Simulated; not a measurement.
# MgSSb4Ni2Nb2, r2SCAN: a self-consistent calculation at fixed positions

Program: an electronic-structure code (development build), plane waves with its own PAW datasets. The cell is a stack of two films. It was generated, and needn't be a real material.

## Input

Lengths are in Å, energies in eV and positions fractional. Keys for the starting density, mixing and convergence are left out.

```yaml
crystal:
  lattice:
    - [3.805609, -0.068527, 0.032047]
    - [0.068527, -3.789888, 0.006477]
    - [0.124596, -0.025184, 15.314009]
  atoms:
    - { symbol: Mg, position: [0.551292, 0.542102, 0.17408] }
    - { symbol: S, position: [0.048314, 0.035105, 0.064027] }
    - { symbol: Sb, position: [0.651697, 0.45028, 0.310318] }
    - { symbol: Sb, position: [0.185379, 0.94713, 0.805032] }
    - { symbol: Ni, position: [0.665593, 0.886076, 0.560811] }
    - { symbol: Ni, position: [0.224946, 0.422335, 0.558598] }
    - { symbol: Nb, position: [0.671204, 0.374576, 0.727756] }
    - { symbol: Nb, position: [0.2012, 0.907171, 0.381709] }
    - { symbol: Sb, position: [0.701353, 0.937013, 0.891825] }
    - { symbol: Sb, position: [0.201457, 0.401535, 0.893078] }
kpoints:
  mp_grid: { grid: [5, 5, 2], shift: [0.5, 0.5, 0.0] }
magnetization:
  spin_polarized: false
scf:
  occupations: { method: fermi_dirac, width: 0.0286 }
  lower_state_search: "off"
hamiltonian:
  pseudopotentials: { kind: paw }
  xc: r2scan
basis:
  ecutwfc: 500
```

## Result

- Free energy: -49625.6115 eV per cell, -4962.5611 eV per atom (its zero depends on the PAW datasets)
- Energy extrapolated to zero smearing: -49625.5979 eV per cell
- Valence electrons: 138
- k-points at the start of the run: 26
- Spin: not polarised

Electrons near each atom are the smooth valence density's integral over a sphere (radii in Å: Mg 1.40, S 1.32, Sb 1.40, Ni 1.38, Nb 1.40). The spheres may overlap, only waves up to 11 Å⁻¹ are summed, and the values aren't ionic charges.

| Atom | Electrons |
|---|---|
| Mg 1 | 9.07 |
| S 2 | 5.16 |
| Sb 3 | 13.53 |
| Sb 4 | 14.49 |
| Ni 5 | 17.16 |
| Ni 6 | 17.15 |
| Nb 7 | 11.24 |
| Nb 8 | 11.00 |
| Sb 9 | 14.05 |
| Sb 10 | 14.07 |

Long-wave Fourier components of the smooth valence density, as its integral over the cell times exp(-iG·r), in electrons:

| h k l | d, Å | Re | Im |
|---|---|---|---|
| 0 0 1 | 15.312 | -11.9 | 24.4 |
| 0 0 2 | 7.656 | -1.05 | 18.0 |
| 0 0 3 | 5.104 | -20.4 | 29.5 |
| 0 0 4 | 3.828 | -18.2 | -32.7 |
| 1 0 0 | 3.803 | -12.6 | -2.10 |
| 0 1 0 | 3.788 | -3.75 | 0.74 |
| 1 0 1 | 3.705 | 13.7 | 7.25 |
| 0 1 1 | 3.680 | 9.56 | 9.35 |
| 1 0 -1 | 3.677 | 0.42 | -6.77 |
| 0 1 -1 | 3.675 | 1.01 | -17.6 |
| 1 0 2 | 3.429 | 17.2 | -1.11 |
| 0 1 2 | 3.399 | 9.50 | 17.9 |
| 0 1 -2 | 3.391 | 10.9 | -7.67 |
| 1 0 -2 | 3.384 | -1.95 | -18.4 |

This state isn't known to be the ground state.
